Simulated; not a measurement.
# Pb3Li8, a composed functional: a self-consistent calculation at fixed positions

Program: an electronic-structure code (development build), plane waves with its own PAW datasets. The cell is a known structure type with other elements put in, at an estimated volume, with no exact symmetry. It was generated, and needn't be a real material.

## Input

Lengths are in Å, energies in eV and positions fractional. Keys for the starting density, mixing and convergence are left out.

```yaml
crystal:
  lattice:
    - [4.57244612, 0.03901925, 0.01126104]
    - [-2.25243204, 3.92620835, -0.11206447]
    - [-2.24966985, 1.01972086, 10.13608586]
  atoms:
    - { symbol: Pb, position: [0.017394, 0.990703, 0.007016] }
    - { symbol: Li, position: [0.225373, 0.700854, 0.808788] }
    - { symbol: Li, position: [0.733867, 0.244601, 0.207443] }
    - { symbol: Li, position: [0.329511, 0.614004, 0.09246] }
    - { symbol: Li, position: [0.637017, 0.377911, 0.892841] }
    - { symbol: Li, position: [0.100928, 0.908884, 0.288253] }
    - { symbol: Li, position: [0.963276, 0.103526, 0.721776] }
    - { symbol: Pb, position: [0.499573, 0.53354, 0.357071] }
    - { symbol: Pb, position: [0.582619, 0.462946, 0.649635] }
    - { symbol: Li, position: [0.21037, 0.783902, 0.574086] }
    - { symbol: Li, position: [0.784147, 0.189588, 0.440152] }
kpoints:
  mp_grid: { grid: [5, 5, 2], shift: [0.5, 0.0, 0.5] }
magnetization:
  spin_polarized: false
scf:
  occupations: { method: fermi_dirac }
  lower_state_search: "off"
hamiltonian:
  pseudopotentials: { kind: paw }
  xc: { exchange: slater, correlation: lyp }
basis:
  ecutwfc: 420
```

## Result

- Free energy: -36065.9697 eV per cell, -3278.7245 eV per atom (its zero depends on the PAW datasets)
- Energy extrapolated to zero smearing: -36065.9281 eV per cell
- Valence electrons: 66
- k-points at the start of the run: 25
- Spin: not polarised

Electrons near each atom are the smooth valence density's integral over a sphere (radii in Å: Pb 1.40, Li 1.40). The spheres may overlap, only waves up to 11 Å⁻¹ are summed, and the values aren't ionic charges.

| Atom | Electrons |
|---|---|
| Pb 1 | 12.16 |
| Li 2 | 2.72 |
| Li 3 | 2.69 |
| Li 4 | 2.86 |
| Li 5 | 2.90 |
| Li 6 | 2.93 |
| Li 7 | 2.91 |
| Pb 8 | 12.25 |
| Pb 9 | 12.27 |
| Li 10 | 2.83 |
| Li 11 | 2.91 |

Long-wave Fourier components of the smooth valence density, as its integral over the cell times exp(-iG·r), in electrons:

| h k l | d, Å | Re | Im |
|---|---|---|---|
| 0 0 1 | 10.166 | -2.78 | 0.15 |
| 0 0 2 | 5.083 | 1.55 | -0.19 |
| 1 0 0 | 3.940 | -5.76 | 2.65 |
| 0 1 0 | 3.936 | -8.00 | 0.12 |
| 1 -1 -1 | 3.878 | -5.35 | 2.44 |
| 1 0 -1 | 3.877 | 18.4 | -5.17 |
| 1 -1 0 | 3.831 | 18.8 | -5.95 |
| 0 1 1 | 3.767 | 17.3 | -0.81 |
| 0 1 -1 | 3.581 | 13.2 | 2.15 |
| 1 0 1 | 3.499 | 13.4 | -2.87 |
| 1 -1 -2 | 3.446 | 7.51 | -0.92 |
| 0 0 3 | 3.389 | 20.9 | -1.86 |
| 1 0 -2 | 3.371 | 8.11 | 0.21 |
| 1 -1 1 | 3.350 | 5.90 | -0.26 |

This state isn't known to be the ground state.
